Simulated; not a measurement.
# Ga2F6, a composed functional: a self-consistent calculation at fixed positions

Program: an electronic-structure code (development build), plane waves with its own PAW datasets. The cell is a known structure type with other elements put in, at an estimated volume. It was generated, and needn't be a real material.

## Input

Lengths are in Å, energies in eV and positions fractional. Keys for the starting density, mixing and convergence are left out.

```yaml
crystal:
  lattice:
    - [5.21452, 0.0, 0.0]
    - [-2.60726, 4.515909, 0.0]
    - [-2.60726, 1.505303, 4.619076]
  atoms:
    - { symbol: Ga, position: [0.0, 0.0, 0.0] }
    - { symbol: Ga, position: [0.5, 0.5, 0.5] }
    - { symbol: F, position: [0.8584, 0.75, 0.75] }
    - { symbol: F, position: [0.25, 0.3584, 0.75] }
    - { symbol: F, position: [0.6416, 0.1416, 0.75] }
    - { symbol: F, position: [0.1416, 0.25, 0.25] }
    - { symbol: F, position: [0.75, 0.6416, 0.25] }
    - { symbol: F, position: [0.3584, 0.8584, 0.25] }
kpoints:
  mp_grid: { grid: [3, 3, 2], shift: [0, 0, 0] }
magnetization:
  spin_polarized: false
scf:
  occupations: { method: fermi_dirac }
hamiltonian:
  pseudopotentials: { kind: paw }
  xc:
    exchange: pbe
    correlation: pbe
    exx: [{ coeff: 0.228, omega: 0.576 }, { coeff: 0.038 }]
basis:
  ecutwfc: 420
```

## Result

The hybrid ran on the mesh above. Its free energy and density were then corrected to a 4×4×4 mesh, by adding the change that a PBE run showed between the two meshes.

- Free energy: -12419.3963 eV per cell, -1552.4245 eV per atom (its zero depends on the PAW datasets)
- Valence electrons: 68
- k-points at the start of the run: 8
- Spin: not polarised

Electrons near each atom are the smooth valence density's integral over a sphere (radii in Å: Ga 1.40, F 0.96). The spheres may overlap, only waves up to 11 Å⁻¹ are summed, and the values aren't ionic charges.

| Atom | Electrons |
|---|---|
| Ga 1 | 12.34 |
| Ga 2 | 12.34 |
| F 3 | 6.74 |
| F 4 | 6.74 |
| F 5 | 6.74 |
| F 6 | 6.74 |
| F 7 | 6.74 |
| F 8 | 6.74 |

Long-wave Fourier components of the smooth valence density, as its integral over the cell times exp(-iG·r), in electrons:

| h k l | d, Å | Re | Im |
|---|---|---|---|
| 0 1 1 | 3.783 | 26.2 | 0.00 |
| 1 0 -1 | 3.783 | 26.2 | 0.00 |
| 1 -1 0 | 3.783 | 26.2 | 0.00 |
| 0 1 -1 | 2.749 | 11.1 | 0.00 |
| 1 0 1 | 2.749 | 11.1 | 0.00 |
| 1 -1 -2 | 2.749 | 11.1 | 0.00 |
| 1 1 0 | 2.607 | 2.98 | 0.00 |
| 1 -2 -1 | 2.607 | 2.98 | 0.00 |
| 2 -1 -1 | 2.607 | 2.98 | 0.00 |
| 0 0 2 | 2.309 | -12.1 | 0.00 |
| 1 1 1 | 2.271 | -20.3 | 0.00 |
| 1 1 -1 | 2.271 | 20.3 | 0.00 |
| 1 -2 0 | 2.271 | -20.3 | 0.00 |
| 1 -2 -2 | 2.271 | 20.3 | 0.00 |

This state isn't known to be the ground state.
